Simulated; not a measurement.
# Cl4Pb2Cd2, B3LYP: a self-consistent calculation at fixed positions

Program: an electronic-structure code (development build), plane waves with its own PAW datasets. The cell is a known structure type with other elements put in, at an estimated volume. It was generated, and needn't be a real material.

## Input

Lengths are in Å, energies in eV and positions fractional. Keys for the starting density, mixing and convergence are left out.

```yaml
crystal:
  lattice:
    - [-6.026153, 0.0, 0.0]
    - [0.0, -4.013392, 5.111219]
    - [0.0, 4.013392, 5.111219]
  atoms:
    - { symbol: Cl, position: [0.75, 0.3213, 0.0147] }
    - { symbol: Cl, position: [0.25, 0.0147, 0.3213] }
    - { symbol: Cl, position: [0.75, 0.9547, 0.6869] }
    - { symbol: Cl, position: [0.25, 0.6869, 0.9547] }
    - { symbol: Pb, position: [0.75, 0.7719, 0.2281] }
    - { symbol: Pb, position: [0.25, 0.2281, 0.7719] }
    - { symbol: Cd, position: [0.0, 0.4907, 0.4907] }
    - { symbol: Cd, position: [0.5, 0.4907, 0.4907] }
kpoints:
  mp_grid: { grid: [2, 2, 2], shift: [0, 0, 0] }
magnetization:
  spin_polarized: false
scf:
  occupations: { method: fermi_dirac, width: 0.0283 }
hamiltonian:
  pseudopotentials: { kind: paw }
  xc: b3lyp
total_charge: 1
basis:
  ecutwfc: 420
```

## Result

The hybrid ran on the mesh above. Its free energy and density were then corrected to a 3×3×3 mesh, by adding the change that a BLYP run showed between the two meshes.

- Free energy: -44725.6015 eV per cell, -5590.7002 eV per atom (its zero depends on the PAW datasets)
- Valence electrons: 95
- k-points at the start of the run: 6
- Spin: not polarised

Electrons near each atom are the smooth valence density's integral over a sphere (radii in Å: Cl 1.28, Pb 1.40, Cd 1.40). The spheres may overlap, only waves up to 11 Å⁻¹ are summed, and the values aren't ionic charges.

| Atom | Electrons |
|---|---|
| Cl 1 | 6.06 |
| Cl 2 | 6.06 |
| Cl 3 | 6.05 |
| Cl 4 | 6.05 |
| Pb 5 | 11.75 |
| Pb 6 | 11.75 |
| Cd 7 | 18.67 |
| Cd 8 | 18.67 |

Long-wave Fourier components of the smooth valence density, as its integral over the cell times exp(-iG·r), in electrons:

| h k l | d, Å | Re | Im |
|---|---|---|---|
| 0 0 1 | 6.313 | -25.5 | -0.79 |
| 0 1 0 | 6.313 | -25.5 | -0.79 |
| 0 1 1 | 5.111 | 42.1 | 3.05 |
| 1 0 1 | 4.359 | 12.0 | 0.42 |
| 1 0 -1 | 4.359 | -12.0 | 0.42 |
| 1 1 0 | 4.359 | -12.0 | -0.42 |
| 1 -1 0 | 4.359 | 12.0 | -0.42 |
| 0 1 -1 | 4.013 | 8.90 | 0.00 |
| 1 1 -1 | 3.340 | 11.3 | 0.00 |
| 1 -1 1 | 3.340 | -11.3 | 0.00 |
| 0 0 2 | 3.157 | 14.5 | 4.81 |
| 0 2 0 | 3.157 | 14.5 | 4.81 |
| 0 1 2 | 3.137 | -34.4 | -5.91 |
| 0 2 1 | 3.137 | -34.4 | -5.91 |

This state isn't known to be the ground state.
